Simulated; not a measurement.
# I4Te4, PBE: a self-consistent calculation at fixed positions

Program: an electronic-structure code (development build), plane waves with its own PAW datasets. The cell matches entry 1527659 of the Crystallography Open Database, at 1.022 times its volume per atom.

## Input

Lengths are in Å, energies in eV and positions fractional. Keys for the starting density, mixing and convergence are left out.

```yaml
crystal:
  lattice:
    - [0.0, 4.212911, 0.0]
    - [7.748352, -2.106456, 0.0]
    - [-0.291469, 2.106456, -9.513534]
  atoms:
    - { symbol: I, position: [0.65374, 0.12497, 0.81749] }
    - { symbol: I, position: [0.34626, 0.87503, 0.18251] }
    - { symbol: Te, position: [0.92917, 0.69017, 0.83183] }
    - { symbol: Te, position: [0.07083, 0.30983, 0.16817] }
    - { symbol: I, position: [0.11073, 0.77307, 0.55161] }
    - { symbol: I, position: [0.88927, 0.22693, 0.44839] }
    - { symbol: Te, position: [0.30659, 0.42726, 0.81408] }
    - { symbol: Te, position: [0.69341, 0.57274, 0.18592] }
kpoints:
  mp_grid: { grid: [5, 3, 2], shift: [0.0, 0.5, 0.5] }
magnetization:
  spin_polarized: false
scf:
  occupations: { method: fermi_dirac }
  lower_state_search: "off"
hamiltonian:
  pseudopotentials: { kind: paw }
  xc: pbe
basis:
  ecutwfc: 420
```

## Result

- Free energy: -57971.9623 eV per cell, -7246.4953 eV per atom (its zero depends on the PAW datasets)
- Energy extrapolated to zero smearing: -57971.9573 eV per cell
- Valence electrons: 132
- k-points at the start of the run: 15
- Spin: not polarised

Electrons near each atom are the smooth valence density's integral over a sphere (radii in Å: I 1.40, Te 1.40). The spheres may overlap, only waves up to 11 Å⁻¹ are summed, and the values aren't ionic charges.

| Atom | Electrons |
|---|---|
| I 1 | 15.03 |
| I 2 | 15.03 |
| Te 3 | 13.95 |
| Te 4 | 13.95 |
| I 5 | 15.03 |
| I 6 | 15.03 |
| Te 7 | 13.92 |
| Te 8 | 13.92 |

Long-wave Fourier components of the smooth valence density, as its integral over the cell times exp(-iG·r), in electrons:

| h k l | d, Å | Re | Im |
|---|---|---|---|
| 0 0 1 | 9.514 | 9.18 | 0.00 |
| 0 1 0 | 7.745 | -10.1 | 0.00 |
| 0 1 -1 | 6.098 | -8.70 | 0.00 |
| 0 1 1 | 5.918 | -11.2 | 0.00 |
| 0 0 2 | 4.757 | -26.2 | 0.00 |
| 0 1 -2 | 4.110 | -7.48 | 0.00 |
| 0 1 2 | 3.999 | 26.8 | 0.00 |
| 1 -1 1 | 3.982 | 17.4 | 0.00 |
| 1 0 0 | 3.982 | 17.4 | 0.00 |
| 1 0 1 | 3.969 | -18.9 | 0.00 |
| 1 -1 0 | 3.969 | -18.9 | 0.00 |
| 0 2 0 | 3.872 | -25.7 | 0.00 |
| 0 2 -1 | 3.626 | 2.32 | 0.00 |
| 0 2 1 | 3.549 | 34.3 | 0.00 |

This state isn't known to be the ground state.
